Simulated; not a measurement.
# Mn8Y4, a composed functional: a self-consistent calculation at fixed positions

Program: an electronic-structure code (development build), plane waves with its own PAW datasets. The cell is a slab in vacuum. It was generated, and needn't be a real material.

## Input

Lengths are in Å, energies in eV and positions fractional. Keys for the starting density, mixing and convergence are left out.

```yaml
crystal:
  lattice:
    - [5.324318, 0.0, 0.0]
    - [2.854562, -4.700662, 0.0]
    - [0.0, 0.0, 18.445897]
  atoms:
    - { symbol: Mn, position: [0.682956, 0.68512, 0.044214] }
    - { symbol: Mn, position: [0.056159, 0.966022, 0.282922] }
    - { symbol: Mn, position: [0.667497, 0.198526, 0.044425] }
    - { symbol: Mn, position: [0.017842, 0.484321, 0.285128] }
    - { symbol: Mn, position: [0.843, 0.835377, 0.17335] }
    - { symbol: Mn, position: [0.158918, 0.168226, 0.405483] }
    - { symbol: Mn, position: [0.178045, 0.697178, 0.048703] }
    - { symbol: Mn, position: [0.493332, 0.99442, 0.287722] }
    - { symbol: "Y", position: [0.21826, 0.182635, 0.137552] }
    - { symbol: "Y", position: [0.492677, 0.493606, 0.371294] }
    - { symbol: "Y", position: [0.490236, 0.46751, 0.199821] }
    - { symbol: "Y", position: [0.848482, 0.822242, 0.434733] }
kpoints:
  mp_grid: { grid: [4, 4, 1], shift: [0.5, 0.5, 0.0] }
magnetization:
  spin_polarized: false
scf:
  occupations: { method: fermi_dirac, width: 0.0106 }
  lower_state_search: "off"
hamiltonian:
  pseudopotentials: { kind: paw }
  xc: { exchange: rpw86, correlation: pbe }
basis:
  ecutwfc: 420
```

## Result

- Free energy: -46922.0158 eV per cell, -3910.1680 eV per atom (its zero depends on the PAW datasets)
- Energy extrapolated to zero smearing: -46922.0096 eV per cell
- Valence electrons: 164
- k-points at the start of the run: 8
- Spin: not polarised

Electrons near each atom are the smooth valence density's integral over a sphere (radii in Å: Mn 1.40, Y 1.40). The spheres may overlap, only waves up to 11 Å⁻¹ are summed, and the values aren't ionic charges.

| Atom | Electrons |
|---|---|
| Mn 1 | 14.14 |
| Mn 2 | 14.48 |
| Mn 3 | 14.16 |
| Mn 4 | 14.46 |
| Mn 5 | 14.40 |
| Mn 6 | 14.25 |
| Mn 7 | 14.21 |
| Mn 8 | 14.50 |
| Y 9 | 8.96 |
| Y 10 | 8.96 |
| Y 11 | 9.02 |
| Y 12 | 8.87 |

Long-wave Fourier components of the smooth valence density, as its integral over the cell times exp(-iG·r), in electrons:

| h k l | d, Å | Re | Im |
|---|---|---|---|
| 0 0 1 | 18.446 | 20.6 | -108 |
| 0 0 2 | 9.223 | -9.08 | -1.79 |
| 0 0 3 | 6.149 | 30.0 | -24.1 |
| 1 1 0 | 4.713 | -10.2 | 11.6 |
| 0 1 0 | 4.701 | 11.3 | 11.2 |
| 0 0 4 | 4.612 | 12.4 | -26.8 |
| 1 1 1 | 4.567 | 15.9 | 26.4 |
| 1 1 -1 | 4.567 | 4.35 | 3.44 |
| 0 1 1 | 4.555 | -3.22 | 2.95 |
| 0 1 -1 | 4.555 | -12.4 | 24.7 |
| 1 0 0 | 4.551 | 10.3 | 2.38 |
| 1 0 1 | 4.418 | -14.2 | 5.12 |
| 1 0 -1 | 4.418 | -6.51 | 25.6 |
| 1 1 2 | 4.197 | 28.4 | -3.30 |

This state isn't known to be the ground state.
